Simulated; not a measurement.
# Mo2Al2B2, PBE: a self-consistent calculation at fixed positions

Program: an electronic-structure code (development build), plane waves with its own PAW datasets. The cell is strained, with displaced atoms. It was generated, and needn't be a real material.

## Input

Lengths are in Å, energies in eV and positions fractional. Keys for the starting density, mixing and convergence are left out.

```yaml
crystal:
  lattice:
    - [3.289758, -0.008735, -0.040433]
    - [1.663894, -7.002769, -0.073874]
    - [0.039049, -0.023804, -3.089921]
  atoms:
    - { symbol: Mo, position: [0.071167, 0.831232, 0.712908] }
    - { symbol: Mo, position: [0.906789, 0.16698, 0.282151] }
    - { symbol: Al, position: [0.296359, 0.383549, 0.761259] }
    - { symbol: Al, position: [0.693521, 0.605178, 0.241769] }
    - { symbol: B, position: [0.43523, 0.078682, 0.771632] }
    - { symbol: B, position: [0.528112, 0.913503, 0.248436] }
kpoints:
  mp_grid: { grid: [6, 3, 6], shift: [0.5, 0.0, 0.0] }
magnetization:
  spin_polarized: false
scf:
  occupations: { method: fermi_dirac }
  lower_state_search: "off"
hamiltonian:
  pseudopotentials: { kind: paw }
  xc: pbe
basis:
  ecutwfc: 420
```

## Result

- Free energy: -11300.9395 eV per cell, -1883.4899 eV per atom (its zero depends on the PAW datasets)
- Energy extrapolated to zero smearing: -11300.9105 eV per cell
- Valence electrons: 40
- k-points at the start of the run: 54
- Spin: not polarised

Electrons near each atom are the smooth valence density's integral over a sphere (radii in Å: Mo 1.40, Al 1.40, B 1.15). The spheres may overlap, only waves up to 11 Å⁻¹ are summed, and the values aren't ionic charges.

| Atom | Electrons |
|---|---|
| Mo 1 | 13.03 |
| Mo 2 | 13.02 |
| Al 3 | 2.51 |
| Al 4 | 2.46 |
| B 5 | 3.24 |
| B 6 | 3.24 |

Long-wave Fourier components of the smooth valence density, as the integral over the cell of the density times exp(-iG·r), in electrons:

| h k l | d, Å | Re | Im |
|---|---|---|---|
| 0 1 0 | 6.998 | 13.3 | 0.05 |
| 0 2 0 | 3.499 | -7.18 | 0.01 |
| 1 1 0 | 3.205 | 10.7 | 0.60 |
| 1 0 0 | 3.198 | 11.0 | 0.63 |
| 0 0 1 | 3.089 | -3.21 | -0.07 |
| 0 1 1 | 2.842 | -12.0 | -0.35 |
| 0 1 -1 | 2.810 | 9.05 | -0.24 |
| 1 2 0 | 2.695 | -1.47 | -0.25 |
| 1 -1 0 | 2.682 | -1.08 | -0.15 |
| 0 2 1 | 2.333 | -6.65 | -0.25 |
| 0 3 0 | 2.333 | -11.0 | -0.18 |
| 0 2 -1 | 2.298 | 9.00 | -0.21 |
| 1 1 1 | 2.256 | -7.78 | -0.70 |
| 1 0 1 | 2.245 | 3.43 | 0.28 |

This state isn't known to be the ground state.
